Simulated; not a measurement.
# Mo2InO8I, a composed functional: a self-consistent calculation at fixed positions

Program: an electronic-structure code (development build), plane waves with its own PAW datasets. The cell is a known structure type with other elements put in, then strained and with its atoms displaced. It was generated, and needn't be a real material.

## Input

Lengths are in Å, energies in eV and positions fractional. Keys for the starting density, mixing and convergence are left out.

```yaml
crystal:
  lattice:
    - [5.949768, 0.014126, 0.00812]
    - [-2.96265, 4.896443, -0.026171]
    - [0.010641, -0.033459, 7.712797]
  atoms:
    - { symbol: Mo, position: [0.320563, 0.638171, 0.209974] }
    - { symbol: Mo, position: [0.680802, 0.32767, 0.763348] }
    - { symbol: In, position: [0.000692, 0.969933, 0.015199] }
    - { symbol: O, position: [0.293997, 0.669029, 0.486609] }
    - { symbol: O, position: [0.658706, 0.374769, 0.502627] }
    - { symbol: I, position: [0.00432, 0.002572, 0.483836] }
    - { symbol: O, position: [0.157352, 0.309308, 0.160076] }
    - { symbol: O, position: [0.742092, 0.915708, 0.17436] }
    - { symbol: O, position: [0.159804, 0.829763, 0.169386] }
    - { symbol: O, position: [0.2882, 0.17611, 0.82129] }
    - { symbol: O, position: [0.868508, 0.719204, 0.809841] }
    - { symbol: O, position: [0.881683, 0.19667, 0.831701] }
kpoints:
  mp_grid: { grid: [4, 4, 3], shift: [0.0, 0.0, 0.0] }
magnetization:
  spin_polarized: false
scf:
  occupations: { method: fermi_dirac }
  lower_state_search: "off"
hamiltonian:
  pseudopotentials: { kind: paw }
  xc: { exchange: r2scan, correlation: pbe }
basis:
  ecutwfc: 500
```

## Result

- Free energy: -27610.7469 eV per cell, -2300.8956 eV per atom (its zero depends on the PAW datasets)
- Energy extrapolated to zero smearing: -27610.6509 eV per cell
- Valence electrons: 106
- k-points at the start of the run: 26
- Spin: not polarised

Electrons near each atom are the smooth valence density's integral over a sphere (radii in Å: Mo 1.40, In 1.40, O 0.95, I 1.40). The spheres may overlap, only waves up to 11 Å⁻¹ are summed, and the values aren't ionic charges.

| Atom | Electrons |
|---|---|
| Mo 1 | 13.43 |
| Mo 2 | 12.86 |
| In 3 | 12.33 |
| O 4 | 5.35 |
| O 5 | 5.41 |
| I 6 | 14.73 |
| O 7 | 5.96 |
| O 8 | 5.68 |
| O 9 | 5.80 |
| O 10 | 5.59 |
| O 11 | 5.68 |
| O 12 | 5.72 |

Long-wave Fourier components of the smooth valence density, as its integral over the cell times exp(-iG·r), in electrons:

| h k l | d, Å | Re | Im |
|---|---|---|---|
| 0 0 1 | 7.713 | 4.50 | -2.08 |
| 1 0 0 | 5.098 | 22.5 | -2.30 |
| 1 -1 0 | 5.076 | 16.1 | -0.84 |
| 0 1 0 | 4.903 | 13.7 | -0.88 |
| 1 0 -1 | 4.257 | 28.1 | -0.40 |
| 1 -1 1 | 4.253 | 26.4 | 1.31 |
| 1 0 1 | 4.248 | -17.6 | -2.92 |
| 1 -1 -1 | 4.226 | -19.7 | 4.31 |
| 0 1 -1 | 4.155 | -17.4 | 3.05 |
| 0 1 1 | 4.121 | 26.8 | -2.03 |
| 0 0 2 | 3.856 | -3.74 | -2.59 |
| 1 -1 2 | 3.081 | 24.4 | -0.73 |
| 1 0 -2 | 3.079 | 22.4 | -3.32 |
| 1 0 2 | 3.072 | 6.60 | -0.25 |

This state isn't known to be the ground state.
